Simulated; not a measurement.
# GdSb, r2SCAN: a self-consistent calculation at fixed positions

Program: an electronic-structure code (development build), plane waves with its own PAW datasets. The cell is a known structure type with other elements put in, then strained and with its atoms displaced. It was generated, and needn't be a real material.

## Input

Lengths are in Å, energies in eV and positions fractional. Keys for the starting density, mixing and convergence are left out.

```yaml
crystal:
  lattice:
    - [0.052889, 3.270718, 3.160204]
    - [3.269902, 0.060426, 3.152667]
    - [3.27413, 3.26741, 0.056198]
  atoms:
    - { symbol: Gd, position: [0.009425, 0.00791, 0.007159] }
    - { symbol: Sb, position: [0.56089, 0.51379, 0.417933] }
kpoints:
  mp_grid: { grid: [5, 5, 5], shift: [0.5, 0.0, 0.0] }
magnetization:
  spin_polarized: false
scf:
  occupations: { method: fermi_dirac }
  lower_state_search: standard
hamiltonian:
  pseudopotentials: { kind: paw }
  xc: r2scan
basis:
  ecutwfc: 500
```

## Result

- Free energy: -15839.6329 eV per cell, -7919.8165 eV per atom (its zero depends on the PAW datasets)
- Energy extrapolated to zero smearing: -15839.5575 eV per cell
- Valence electrons: 33
- k-points at the start of the run: 63
- Spin: not polarised

Electrons near each atom are the smooth valence density's integral over a sphere (radii in Å: Gd 1.40, Sb 1.40). The spheres may overlap, only waves up to 11 Å⁻¹ are summed, and the values aren't ionic charges.

| Atom | Electrons |
|---|---|
| Gd 1 | 15.75 |
| Sb 2 | 13.26 |

Long-wave Fourier components of the smooth valence density, as the integral over the cell of the density times exp(-iG·r), in electrons:

| h k l | d, Å | Re | Im |
|---|---|---|---|
| 1 1 1 | 3.764 | 1.65 | -2.39 |
| 1 0 0 | 3.683 | 2.50 | 3.18 |
| 0 0 1 | 3.675 | 3.10 | -5.72 |
| 0 1 0 | 3.671 | 1.78 | 0.30 |
| 0 1 1 | 3.245 | 19.7 | 2.91 |
| 1 0 1 | 3.238 | 20.5 | 0.10 |
| 1 1 0 | 3.128 | 19.0 | -5.35 |
| 1 1 2 | 2.312 | 13.8 | 2.05 |
| 1 -1 0 | 2.272 | 14.4 | -2.04 |
| 2 1 1 | 2.272 | 14.1 | -3.89 |
| 1 2 1 | 2.269 | 14.4 | -1.88 |
| 1 0 -1 | 2.235 | 11.9 | -5.28 |
| 0 1 -1 | 2.228 | 13.2 | -3.77 |
| 1 2 2 | 1.971 | 1.30 | -4.19 |

This state isn't known to be the ground state. Spin polarisation was switched off, and a magnetic state may lie much lower.
